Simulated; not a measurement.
# Cs2H5B6, a composed functional: a self-consistent calculation at fixed positions

Program: an electronic-structure code (development build), plane waves with its own PAW datasets. The cell is a crystal's, with a point defect. It was generated, and needn't be a real material.

## Input

Lengths are in Å, energies in eV and positions fractional. Keys for the starting density, mixing and convergence are left out.

```yaml
crystal:
  lattice:
    - [0.011332, 4.813422, 4.81115]
    - [4.825244, -0.026273, 4.848755]
    - [4.799794, 4.825577, -0.000823]
  atoms:
    - { symbol: Cs, position: [0.243764, 0.251897, 0.249025] }
    - { symbol: Cs, position: [0.741645, 0.758097, 0.743249] }
    - { symbol: H, position: [0.750234, 0.252946, 0.244018] }
    - { symbol: H, position: [0.253753, 0.747483, 0.236291] }
    - { symbol: H, position: [0.249816, 0.751113, 0.762545] }
    - { symbol: H, position: [0.749633, 0.250146, 0.756446] }
    - { symbol: H, position: [0.75001, 0.756118, 0.256341] }
    - { symbol: B, position: [0.872942, 0.128873, 0.126625] }
    - { symbol: B, position: [0.124475, 0.875242, 0.127605] }
    - { symbol: B, position: [0.125821, 0.857726, 0.872791] }
    - { symbol: B, position: [0.86996, 0.134986, 0.863512] }
    - { symbol: B, position: [0.141328, 0.125888, 0.869434] }
    - { symbol: B, position: [0.888281, 0.875349, 0.124062] }
kpoints:
  mp_grid: { grid: [3, 3, 3], shift: [0.5, 0.5, 0.5] }
magnetization:
  spin_polarized: false
scf:
  occupations: { method: fermi_dirac, width: 0.0242 }
  lower_state_search: "off"
hamiltonian:
  pseudopotentials: { kind: paw }
  xc:
    exchange: { pbe: { weight: 1.0, kappa: 0.688, mu: 0.1184 } }
    correlation: pbe
total_charge: 2
basis:
  ecutwfc: 420
```

## Result

- Free energy: -12129.4846 eV per cell, -933.0373 eV per atom (its zero depends on the PAW datasets)
- Energy extrapolated to zero smearing: -12129.4724 eV per cell
- Valence electrons: 39
- k-points at the start of the run: 14
- Spin: not polarised

Electrons near each atom are the smooth valence density's integral over a sphere (radii in Å: Cs 1.40, H 0.66, B 1.15). The spheres may overlap, only waves up to 11 Å⁻¹ are summed, and the values aren't ionic charges.

| Atom | Electrons |
|---|---|
| Cs 1 | 6.62 |
| Cs 2 | 6.62 |
| H 3 | 0.78 |
| H 4 | 0.79 |
| H 5 | 0.89 |
| H 6 | 0.84 |
| H 7 | 0.68 |
| B 8 | 3.47 |
| B 9 | 3.59 |
| B 10 | 3.47 |
| B 11 | 3.34 |
| B 12 | 2.76 |
| B 13 | 3.63 |

Long-wave Fourier components of the smooth valence density, as its integral over the cell times exp(-iG·r), in electrons:

| h k l | d, Å | Re | Im |
|---|---|---|---|
| 0 1 0 | 5.604 | 9.97 | 1.09 |
| 0 0 1 | 5.564 | 9.77 | -0.93 |
| 1 1 1 | 5.563 | 10.1 | 0.96 |
| 1 0 0 | 5.546 | 9.85 | 0.79 |
| 1 0 1 | 4.832 | -2.01 | -1.18 |
| 1 1 0 | 4.830 | 0.29 | 0.04 |
| 0 1 1 | 4.807 | -2.10 | 0.16 |
| 0 1 -1 | 3.430 | 10.0 | -0.05 |
| 1 2 1 | 3.420 | 9.88 | 0.25 |
| 1 -1 0 | 3.413 | 7.86 | 0.34 |
| 1 1 2 | 3.403 | 7.75 | 0.18 |
| 2 1 1 | 3.403 | 10.2 | 0.86 |
| 1 0 -1 | 3.394 | 10.2 | 0.16 |
| 1 2 0 | 2.925 | 1.22 | -0.56 |

This state isn't known to be the ground state.
